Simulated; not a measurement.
# Fe2Se8Sc3, PBE: a self-consistent calculation at fixed positions

Program: an electronic-structure code (development build), plane waves with its own PAW datasets. The cell is a crystal's, with a point defect. It was generated, and needn't be a real material.

## Input

Lengths are in Å, energies in eV and positions fractional. Keys for the starting density, mixing and convergence are left out.

```yaml
crystal:
  lattice:
    - [0.090737, 5.605261, 5.460588]
    - [5.330657, 0.068575, 5.48275]
    - [5.36459, 5.661356, 0.034642]
  atoms:
    - { symbol: Fe, position: [0.127689, 0.117938, 0.124324], spin: 4.0 }
    - { symbol: Fe, position: [0.867866, 0.880079, 0.879217], spin: 4.0 }
    - { symbol: Se, position: [0.255593, 0.255846, 0.257569] }
    - { symbol: Se, position: [0.270753, 0.743122, 0.743991] }
    - { symbol: Se, position: [0.255285, 0.253331, 0.741773] }
    - { symbol: Se, position: [0.747118, 0.265204, 0.742533] }
    - { symbol: Se, position: [0.735424, 0.254817, 0.258937] }
    - { symbol: Se, position: [0.744126, 0.742258, 0.743035] }
    - { symbol: Se, position: [0.251559, 0.734589, 0.259851] }
    - { symbol: Se, position: [0.748893, 0.747441, 0.261726] }
    - { symbol: Sc, position: [0.994831, 0.500733, 0.50204] }
    - { symbol: Sc, position: [0.503226, 0.504262, 0.994059] }
    - { symbol: Sc, position: [0.497871, 0.008629, 0.496266] }
kpoints:
  mp_grid: { grid: [3, 3, 3], shift: [0.0, 0.0, 0.0] }
magnetization:
  spin_polarized: true
scf:
  occupations: { method: gaussian, width: 0.014 }
hamiltonian:
  pseudopotentials: { kind: paw }
  xc: pbe
total_charge: -1
basis:
  ecutwfc: 420
```

## Result

- Free energy: -59124.9581 eV per cell, -4548.0737 eV per atom (its zero depends on the PAW datasets)
- Energy extrapolated to zero smearing: -59124.9581 eV per cell
- Valence electrons: 194
- k-points at the start of the run: 14
- Spin: collinear
- Total spin moment of the cell: about 0.0 μB

Electrons near each atom are the smooth valence density's integral over a sphere (radii in Å: Fe 1.40, Se 1.40, Sc 1.40). The spheres may overlap, only waves up to 11 Å⁻¹ are summed, and the values aren't ionic charges. The spin moments are the program's own, from other spheres that don't overlap.

| Atom | Electrons | Spin moment, μB |
|---|---|---|
| Fe 1 | 15.28 | 3.33 |
| Fe 2 | 15.24 | -3.34 |
| Se 3 | 15.21 | 0.05 |
| Se 4 | 15.06 | -0.14 |
| Se 5 | 15.10 | 0.12 |
| Se 6 | 15.14 | -0.11 |
| Se 7 | 15.07 | 0.13 |
| Se 8 | 15.23 | -0.05 |
| Se 9 | 15.12 | 0.11 |
| Se 10 | 15.11 | -0.12 |
| Sc 11 | 9.66 | 0.00 |
| Sc 12 | 9.64 | 0.00 |
| Sc 13 | 9.65 | 0.01 |

Long-wave Fourier components of the smooth valence density, as its integral over the cell times exp(-iG·r), in electrons:

| h k l | d, Å | Re | Im |
|---|---|---|---|
| 1 1 1 | 6.366 | 13.9 | -0.31 |
| 0 0 1 | 6.311 | 5.43 | 0.06 |
| 0 1 0 | 6.260 | 6.34 | -0.09 |
| 1 0 0 | 6.224 | 5.33 | 0.69 |
| 1 0 1 | 5.598 | -9.20 | -1.38 |
| 1 1 0 | 5.454 | -8.59 | -0.29 |
| 0 1 1 | 5.301 | -7.01 | -0.59 |
| 2 1 1 | 3.910 | -33.4 | 0.10 |
| 0 1 -1 | 3.902 | 18.2 | 1.77 |
| 1 1 2 | 3.894 | -33.3 | 0.38 |
| 1 2 1 | 3.821 | -33.0 | 0.60 |
| 1 -1 0 | 3.806 | 18.1 | -0.39 |
| 1 0 -1 | 3.781 | 18.1 | 1.32 |
| 2 1 2 | 3.377 | -24.2 | -0.58 |

This state isn't known to be the ground state.
